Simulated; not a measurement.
# ScInSe4, r2SCAN: a self-consistent calculation at fixed positions

Program: an electronic-structure code (development build), plane waves with its own PAW datasets. The cell is a crystal's, with a point defect. It was generated, and needn't be a real material.

## Input

Lengths are in Å, energies in eV and positions fractional. Keys for the starting density, mixing and convergence are left out.

```yaml
crystal:
  lattice:
    - [-0.05703, 5.724028, 0.040667]
    - [5.78952, -0.05703, 0.021163]
    - [2.845097, 2.792862, -5.827934]
  atoms:
    - { symbol: Sc, position: [0.009696, 0.066541, 0.976496] }
    - { symbol: In, position: [0.803547, 0.288227, 0.443903] }
    - { symbol: Se, position: [0.336044, 0.381849, 0.703429] }
    - { symbol: Se, position: [0.641265, 0.13249, 0.252796] }
    - { symbol: Se, position: [0.901152, 0.898264, 0.743229] }
    - { symbol: Se, position: [0.200712, 0.623562, 0.253492] }
kpoints:
  mp_grid: { grid: [4, 4, 3], shift: [0.0, 0.0, 0.5] }
magnetization:
  spin_polarized: false
scf:
  occupations: { method: fermi_dirac }
  lower_state_search: "off"
hamiltonian:
  pseudopotentials: { kind: paw }
  xc: r2scan
basis:
  ecutwfc: 500
```

## Result

- Free energy: -29666.9019 eV per cell, -4944.4836 eV per atom (its zero depends on the PAW datasets)
- Energy extrapolated to zero smearing: -29666.7895 eV per cell
- Valence electrons: 88
- k-points at the start of the run: 26
- Spin: not polarised

Electrons near each atom are the smooth valence density's integral over a sphere (radii in Å: Sc 1.40, In 1.40, Se 1.40). The spheres may overlap, only waves up to 11 Å⁻¹ are summed, and the values aren't ionic charges.

| Atom | Electrons |
|---|---|
| Sc 1 | 9.91 |
| In 2 | 11.58 |
| Se 3 | 15.09 |
| Se 4 | 15.19 |
| Se 5 | 14.95 |
| Se 6 | 14.85 |

Long-wave Fourier components of the smooth valence density, as its integral over the cell times exp(-iG·r), in electrons:

| h k l | d, Å | Re | Im |
|---|---|---|---|
| 0 0 1 | 5.858 | -6.53 | -2.97 |
| 0 1 0 | 5.205 | 5.88 | -15.3 |
| 0 1 1 | 5.174 | 9.78 | 12.2 |
| 1 0 0 | 5.171 | 11.7 | 3.03 |
| 1 0 1 | 5.114 | 11.3 | 2.62 |
| 1 -1 0 | 4.111 | -0.96 | 13.8 |
| 1 1 1 | 4.030 | -1.23 | -11.2 |
| 1 -1 -1 | 3.373 | 7.75 | -47.7 |
| 1 -1 1 | 3.357 | 13.8 | 48.8 |
| 1 1 0 | 3.344 | 21.1 | 36.8 |
| 1 1 2 | 3.297 | 12.5 | -41.1 |
| 0 1 -1 | 3.249 | 12.0 | 3.25 |
| 1 0 -1 | 3.247 | 1.89 | -12.3 |
| 0 1 2 | 3.226 | 4.74 | -3.89 |

This state isn't known to be the ground state.
